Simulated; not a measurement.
# Cs2Sb2O4, r2SCAN with spin-orbit coupling: a self-consistent calculation at fixed positions

Program: an electronic-structure code (development build), plane waves with its own PAW datasets. The cell matches entry 2007633 of the Crystallography Open Database, at 1.036 times its volume per atom.

## Input

Lengths are in Å, energies in eV and positions fractional. Keys for the starting density, mixing and convergence are left out.

```yaml
crystal:
  lattice:
    - [4.099135, 4.944076, 0.0]
    - [4.099135, -4.944076, 0.0]
    - [2.981633, 0.0, -4.790195]
  atoms:
    - { symbol: Cs, position: [0.64782, 0.35218, 0.75] }
    - { symbol: Cs, position: [0.35218, 0.64782, 0.25] }
    - { symbol: Sb, position: [0.08025, 0.91975, 0.75] }
    - { symbol: Sb, position: [0.91975, 0.08025, 0.25] }
    - { symbol: O, position: [0.7868, 0.8742, 0.7015] }
    - { symbol: O, position: [0.1258, 0.2132, 0.7985] }
    - { symbol: O, position: [0.2132, 0.1258, 0.2985] }
    - { symbol: O, position: [0.8742, 0.7868, 0.2015] }
kpoints:
  mp_grid: { grid: [3, 3, 4], shift: [0.5, 0.5, 0.5] }
magnetization:
  noncollinear: true
  spin_orbit: true
scf:
  occupations: { method: gaussian, width: 0.0139 }
hamiltonian:
  pseudopotentials: { kind: paw_fr }
  xc: r2scan
basis:
  ecutwfc: 500
```

## Result

- Free energy: -26599.6521 eV per cell, -3324.9565 eV per atom (its zero depends on the PAW datasets)
- Energy extrapolated to zero smearing: -26599.6521 eV per cell
- Valence electrons: 72
- k-points at the start of the run: 12
- Spin: spinor wavefunctions, with every site's spin moment under 0.01 μB

Electrons near each atom are the smooth valence density's integral over a sphere (radii in Å: Cs 1.40, Sb 1.40, O 0.95). The spheres may overlap, only waves up to 11 Å⁻¹ are summed, and the values aren't ionic charges.

| Atom | Electrons |
|---|---|
| Cs 1 | 6.70 |
| Cs 2 | 6.70 |
| Sb 3 | 13.37 |
| Sb 4 | 13.37 |
| O 5 | 5.71 |
| O 6 | 5.71 |
| O 7 | 5.71 |
| O 8 | 5.71 |

Long-wave Fourier components of the smooth valence density, as the integral over the cell of the density times exp(-iG·r), in electrons:

| h k l | d, Å | Re | Im |
|---|---|---|---|
| 0 1 0 | 5.691 | 24.7 | 0.00 |
| 1 0 0 | 5.691 | 24.7 | 0.00 |
| 1 -1 0 | 4.944 | 28.0 | 0.00 |
| 0 1 1 | 4.836 | -1.13 | 0.00 |
| 1 0 1 | 4.836 | 1.13 | 0.00 |
| 1 1 0 | 3.480 | 16.8 | 0.00 |
| 1 -1 1 | 3.440 | 14.0 | 0.00 |
| 1 -1 -1 | 3.440 | -14.0 | 0.00 |
| 0 2 1 | 3.106 | -29.0 | 0.00 |
| 2 0 1 | 3.106 | 29.0 | 0.00 |
| 0 1 -1 | 3.069 | 0.26 | 0.00 |
| 1 0 -1 | 3.069 | -0.26 | 0.00 |
| 1 -2 0 | 2.979 | 12.0 | 0.00 |
| 2 -1 0 | 2.979 | 12.0 | 0.00 |

This state isn't known to be the ground state.
